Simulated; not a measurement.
# Sc2Cd6, PBE: a self-consistent calculation at fixed positions

Program: an electronic-structure code (development build), plane waves with its own PAW datasets. The cell is strained, with displaced atoms. It was generated, and needn't be a real material.

## Input

Lengths are in Å, energies in eV and positions fractional. Keys for the starting density, mixing and convergence are left out.

```yaml
crystal:
  lattice:
    - [3.339082, 5.393572, 0.002788]
    - [-3.08763, 5.248396, 0.048683]
    - [-0.035186, 0.022783, 4.659142]
  atoms:
    - { symbol: Sc, position: [0.332989, 0.315405, 0.247413] }
    - { symbol: Sc, position: [0.695965, 0.681031, 0.757123] }
    - { symbol: Cd, position: [0.859276, 0.825736, 0.240098] }
    - { symbol: Cd, position: [0.167974, 0.644791, 0.759284] }
    - { symbol: Cd, position: [0.36299, 0.813319, 0.206918] }
    - { symbol: Cd, position: [0.167039, 0.169786, 0.772364] }
    - { symbol: Cd, position: [0.807518, 0.35453, 0.250543] }
    - { symbol: Cd, position: [0.683288, 0.150045, 0.73914] }
kpoints:
  mp_grid: { grid: [3, 4, 4], shift: [0.5, 0.5, 0.0] }
magnetization:
  spin_polarized: false
scf:
  occupations: { method: fermi_dirac }
  lower_state_search: "off"
hamiltonian:
  pseudopotentials: { kind: paw }
  xc: pbe
basis:
  ecutwfc: 420
```

## Result

- Free energy: -53799.2283 eV per cell, -6724.9035 eV per atom (its zero depends on the PAW datasets)
- Energy extrapolated to zero smearing: -53799.1559 eV per cell
- Valence electrons: 142
- k-points at the start of the run: 24
- Spin: not polarised

Electrons near each atom are the smooth valence density's integral over a sphere (radii in Å: Sc 1.40, Cd 1.40). The spheres may overlap, only waves up to 11 Å⁻¹ are summed, and the values aren't ionic charges.

| Atom | Electrons |
|---|---|
| Sc 1 | 9.55 |
| Sc 2 | 9.61 |
| Cd 3 | 18.93 |
| Cd 4 | 18.92 |
| Cd 5 | 18.90 |
| Cd 6 | 18.89 |
| Cd 7 | 18.89 |
| Cd 8 | 18.90 |

Long-wave Fourier components of the smooth valence density, as its integral over the cell times exp(-iG·r), in electrons:

| h k l | d, Å | Re | Im |
|---|---|---|---|
| 1 0 0 | 5.613 | 8.62 | 2.93 |
| 0 1 0 | 5.387 | 4.70 | 2.07 |
| 1 1 0 | 5.317 | 4.58 | 2.78 |
| 0 0 1 | 4.659 | 8.15 | 0.41 |
| 1 0 -1 | 3.598 | -14.1 | -10.2 |
| 1 0 1 | 3.571 | 13.4 | -1.17 |
| 0 1 1 | 3.555 | 16.4 | 7.72 |
| 1 1 1 | 3.522 | -15.3 | -8.34 |
| 0 1 -1 | 3.493 | -13.0 | 1.10 |
| 1 1 -1 | 3.486 | 14.8 | -0.96 |
| 1 -1 0 | 3.211 | -13.5 | 1.12 |
| 2 1 0 | 3.166 | -14.8 | 11.2 |
| 1 2 0 | 3.044 | -14.6 | 0.75 |
| 2 0 0 | 2.806 | -43.3 | 3.52 |

This state isn't known to be the ground state.
